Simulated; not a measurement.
# TiSe2, HSE06: a self-consistent calculation at fixed positions

Program: an electronic-structure code (development build), plane waves with its own PAW datasets. The cell is strained, with displaced atoms. It was generated, and needn't be a real material.

## Input

Lengths are in Å, energies in eV and positions fractional. Keys for the starting density, mixing and convergence are left out.

```yaml
crystal:
  lattice:
    - [3.64561, -0.011743, -0.038216]
    - [-1.832975, 3.043697, 0.047391]
    - [-0.064847, 0.055417, 5.972512]
  atoms:
    - { symbol: Ti, position: [0.983258, 0.9581, 0.999829], spin: 1.0 }
    - { symbol: Se, position: [0.340696, 0.678518, 0.253904] }
    - { symbol: Se, position: [0.694049, 0.363767, 0.751622] }
kpoints:
  mp_grid: { grid: [4, 4, 2], shift: [0, 0, 0] }
magnetization:
  spin_polarized: true
scf:
  occupations: { method: fermi_dirac, width: 0.076 }
hamiltonian:
  pseudopotentials: { kind: paw }
  xc: hse06
basis:
  ecutwfc: 420
```

## Result

The hybrid ran on the mesh above. Its free energy and density were then corrected to a 6×6×3 mesh, by adding the change that a PBE run showed between the two meshes.

- Free energy: -13443.7128 eV per cell, -4481.2376 eV per atom (its zero depends on the PAW datasets)
- Valence electrons: 44
- k-points at the start of the run: 20
- Spin: collinear, with every site's spin moment under 0.01 μB

Electrons near each atom are the smooth valence density's integral over a sphere (radii in Å: Ti 1.40, Se 1.40). The spheres may overlap, only waves up to 11 Å⁻¹ are summed, and the values aren't ionic charges.

| Atom | Electrons |
|---|---|
| Ti 1 | 10.94 |
| Se 2 | 15.10 |
| Se 3 | 15.15 |

Long-wave Fourier components of the smooth valence density, as its integral over the cell times exp(-iG·r), in electrons:

| h k l | d, Å | Re | Im |
|---|---|---|---|
| 0 0 1 | 5.971 | 10.0 | 0.01 |
| 1 -1 0 | 3.134 | -3.98 | -1.45 |
| 1 0 0 | 3.117 | -2.53 | 1.87 |
| 0 1 0 | 3.037 | -5.00 | 3.52 |
| 0 0 2 | 2.985 | -14.5 | 0.77 |
| 1 -1 -1 | 2.807 | -11.3 | -1.84 |
| 1 0 -1 | 2.773 | 25.2 | -1.00 |
| 1 0 1 | 2.753 | -11.6 | 3.05 |
| 1 -1 1 | 2.744 | 24.3 | -0.93 |
| 0 1 1 | 2.728 | 23.2 | -0.84 |
| 0 1 -1 | 2.687 | -10.4 | 3.69 |
| 1 -1 -2 | 2.192 | 13.9 | -0.35 |
| 1 0 -2 | 2.165 | 12.6 | -0.05 |
| 0 1 2 | 2.149 | 13.8 | -0.23 |

This state isn't known to be the ground state.
